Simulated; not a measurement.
# O3PbTi, PBE: a self-consistent calculation at fixed positions

Program: an electronic-structure code (development build), plane waves with its own PAW datasets. The cell is strained, with displaced atoms. It was generated, and needn't be a real material.

## Input

Lengths are in Å, energies in eV and positions fractional. Keys for the starting density, mixing and convergence are left out.

```yaml
crystal:
  lattice:
    - [3.96629466, -0.00306088, 0.00510215]
    - [-0.00306088, 3.9945111, 0.00483248]
    - [0.00540392, 0.0051183, 4.23955386]
  atoms:
    - { symbol: O, position: [0.4977894, 0.99496412, 0.60451703] }
    - { symbol: O, position: [0.00430203, 0.50084177, 0.62377695] }
    - { symbol: O, position: [0.49801624, 0.50371603, 0.13494531] }
    - { symbol: Pb, position: [0.00438566, 0.00377571, 0.99317267] }
    - { symbol: Ti, position: [0.49293899, 0.51160551, 0.53067215] }
kpoints:
  mp_grid: { grid: [5, 5, 4], shift: [0.0, 0.5, 0.0] }
magnetization:
  spin_polarized: false
scf:
  occupations: { method: fermi_dirac }
  lower_state_search: "off"
hamiltonian:
  pseudopotentials: { kind: paw }
  xc: pbe
basis:
  ecutwfc: 420
```

## Result

- Free energy: -16112.3639 eV per cell, -3222.4728 eV per atom (its zero depends on the PAW datasets)
- Energy extrapolated to zero smearing: -16112.3639 eV per cell
- Valence electrons: 44
- k-points at the start of the run: 51
- Spin: not polarised

Electrons near each atom are the smooth valence density's integral over a sphere (radii in Å: O 0.95, Pb 1.40, Ti 1.40). The spheres may overlap, only waves up to 11 Å⁻¹ are summed, and the values aren't ionic charges.

| Atom | Electrons |
|---|---|
| O 1 | 5.67 |
| O 2 | 5.67 |
| O 3 | 5.73 |
| Pb 4 | 11.80 |
| Ti 5 | 12.14 |

Long-wave Fourier components of the smooth valence density, as the integral over the cell of the density times exp(-iG·r), in electrons:

| h k l | d, Å | Re | Im |
|---|---|---|---|
| 0 0 1 | 4.239 | -3.45 | 5.04 |
| 0 1 0 | 3.994 | -4.33 | 0.73 |
| 1 0 0 | 3.966 | -4.34 | -0.92 |
| 0 1 1 | 2.911 | 10.7 | 1.14 |
| 0 1 -1 | 2.904 | 10.9 | -2.60 |
| 1 0 1 | 2.900 | 11.7 | 2.89 |
| 1 0 -1 | 2.893 | 11.3 | -2.46 |
| 1 -1 0 | 2.817 | 9.40 | 1.12 |
| 1 1 0 | 2.812 | 9.43 | -0.66 |
| 1 1 1 | 2.347 | 7.86 | -6.41 |
| 1 -1 1 | 2.346 | 7.72 | -7.04 |
| 1 -1 -1 | 2.346 | 8.00 | 5.60 |
| 1 1 -1 | 2.340 | 7.75 | 6.19 |
| 0 0 2 | 2.120 | 9.91 | -11.2 |

This state isn't known to be the ground state.
